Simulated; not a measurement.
# O, PBE: a self-consistent calculation at fixed positions

Program: an electronic-structure code (development build), plane waves with its own PAW datasets. The system is an isolated atom, molecule or cluster in a periodic box.

## Input

Lengths are in Å, energies in eV and positions fractional. Keys for the starting density, mixing and convergence are left out.

```yaml
crystal:
  lattice:
    - [9.429573, 0.0, 0.0]
    - [0.0, 6.650779, 0.0]
    - [0.0, 0.0, 9.300812]
  atoms:
    - { symbol: O, position: [0.894843, 0.471721, 0.545641] }
kpoints:
  mp_grid: { grid: [1, 1, 1], shift: [0.0, 0.0, 0.0] }
magnetization:
  spin_polarized: false
scf:
  occupations: { method: fermi_dirac }
  lower_state_search: "off"
hamiltonian:
  pseudopotentials: { kind: paw }
  xc: pbe
basis:
  ecutwfc: 420
```

## Result

- Free energy: -560.3378 eV per cell, -560.3378 eV per atom (its zero depends on the PAW datasets)
- Energy extrapolated to zero smearing: -560.1469 eV per cell
- Valence electrons: 6
- k-points at the start of the run: 1
- Spin: not polarised

Electrons near each atom are the smooth valence density's integral over a sphere (radii in Å: O 0.95). The spheres may overlap, only waves up to 11 Å⁻¹ are summed, and the values aren't ionic charges.

| Atom | Electrons |
|---|---|
| O 1 | 5.00 |

Long-wave Fourier components of the smooth valence density, as its integral over the cell times exp(-iG·r), in electrons:

| h k l | d, Å | Re | Im |
|---|---|---|---|
| 1 0 0 | 9.430 | 4.55 | 3.54 |
| 0 0 1 | 9.301 | -5.52 | 1.63 |
| 0 1 0 | 6.651 | -5.45 | -0.98 |
| 1 0 1 | 6.622 | -5.16 | -2.02 |
| 1 0 -1 | 6.622 | -3.23 | -4.49 |
| 1 1 0 | 5.435 | -3.57 | -3.96 |
| 1 -1 0 | 5.435 | -4.72 | -2.48 |
| 0 1 1 | 5.410 | 5.29 | -0.58 |
| 0 1 -1 | 5.410 | 4.76 | 2.39 |
| 2 0 0 | 4.715 | 1.27 | 4.98 |
| 1 1 1 | 4.692 | 4.37 | 2.69 |
| 1 1 -1 | 4.692 | 2.21 | 4.63 |
| 1 -1 1 | 4.692 | 5.03 | 1.00 |
| 1 -1 -1 | 4.692 | 3.68 | 3.57 |

This state isn't known to be the ground state.
